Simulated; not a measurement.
# Hg3Sr3O6, PBE: a self-consistent calculation at fixed positions

Program: an electronic-structure code (development build), plane waves with its own PAW datasets. The cell matches entry 2002576 of the Crystallography Open Database, at 1.046 times its volume per atom.

## Input

Lengths are in Å, energies in eV and positions fractional. Keys for the starting density, mixing and convergence are left out.

```yaml
crystal:
  lattice:
    - [3.891104, 0.0, 0.0]
    - [-1.945552, 3.3698, 0.0]
    - [0.0, 0.0, 19.277857]
  atoms:
    - { symbol: Hg, position: [0.375, 0.0, 0.6667] }
    - { symbol: Hg, position: [0.0, 0.375, 0.33337] }
    - { symbol: Hg, position: [0.625, 0.625, 3.0e-05] }
    - { symbol: Sr, position: [0.371, 0.0, 0.1667] }
    - { symbol: Sr, position: [0.0, 0.371, 0.83337] }
    - { symbol: Sr, position: [0.629, 0.629, 0.50003] }
    - { symbol: O, position: [0.631, 0.628, 0.103] }
    - { symbol: O, position: [0.372, 0.003, 0.76967] }
    - { symbol: O, position: [0.997, 0.369, 0.43633] }
    - { symbol: O, position: [0.628, 0.631, 0.897] }
    - { symbol: O, position: [0.003, 0.372, 0.23033] }
    - { symbol: O, position: [0.369, 0.997, 0.56367] }
kpoints:
  mp_grid: { grid: [5, 5, 1], shift: [0.0, 0.0, 0.0] }
magnetization:
  spin_polarized: false
scf:
  occupations: { method: fermi_dirac }
  lower_state_search: "off"
hamiltonian:
  pseudopotentials: { kind: paw }
  xc: pbe
basis:
  ecutwfc: 420
```

## Result

- Free energy: -55483.0410 eV per cell, -4623.5868 eV per atom (its zero depends on the PAW datasets)
- Energy extrapolated to zero smearing: -55483.0410 eV per cell
- Valence electrons: 126
- k-points at the start of the run: 5
- Spin: not polarised

Electrons near each atom are the smooth valence density's integral over a sphere (radii in Å: Hg 1.40, Sr 1.40, O 0.95). The spheres may overlap, only waves up to 11 Å⁻¹ are summed, and the values aren't ionic charges.

| Atom | Electrons |
|---|---|
| Hg 1 | 18.79 |
| Hg 2 | 18.79 |
| Hg 3 | 18.79 |
| Sr 4 | 8.10 |
| Sr 5 | 8.10 |
| Sr 6 | 8.10 |
| O 7 | 5.63 |
| O 8 | 5.63 |
| O 9 | 5.63 |
| O 10 | 5.63 |
| O 11 | 5.63 |
| O 12 | 5.63 |

Long-wave Fourier components of the smooth valence density, as the integral over the cell of the density times exp(-iG·r), in electrons:

| h k l | d, Å | Re | Im |
|---|---|---|---|
| 0 0 3 | 6.426 | 16.3 | -0.02 |
| 0 1 0 | 3.370 | -11.3 | 0.00 |
| 1 0 0 | 3.370 | -11.3 | 0.00 |
| 1 -1 0 | 3.370 | -11.3 | 0.00 |
| 0 1 1 | 3.320 | -23.3 | 40.3 |
| 0 1 -1 | 3.320 | -3.83 | -6.65 |
| 1 0 1 | 3.320 | -3.84 | -6.64 |
| 1 0 -1 | 3.320 | -23.3 | 40.3 |
| 1 -1 1 | 3.320 | 46.6 | 0.00 |
| 1 -1 -1 | 3.320 | 7.67 | 0.00 |
| 0 0 6 | 3.213 | 33.5 | -0.07 |
| 0 1 2 | 3.181 | -4.66 | -8.06 |
| 0 1 -2 | 3.181 | -30.2 | 52.3 |
| 1 0 2 | 3.181 | -30.2 | 52.3 |

This state isn't known to be the ground state.
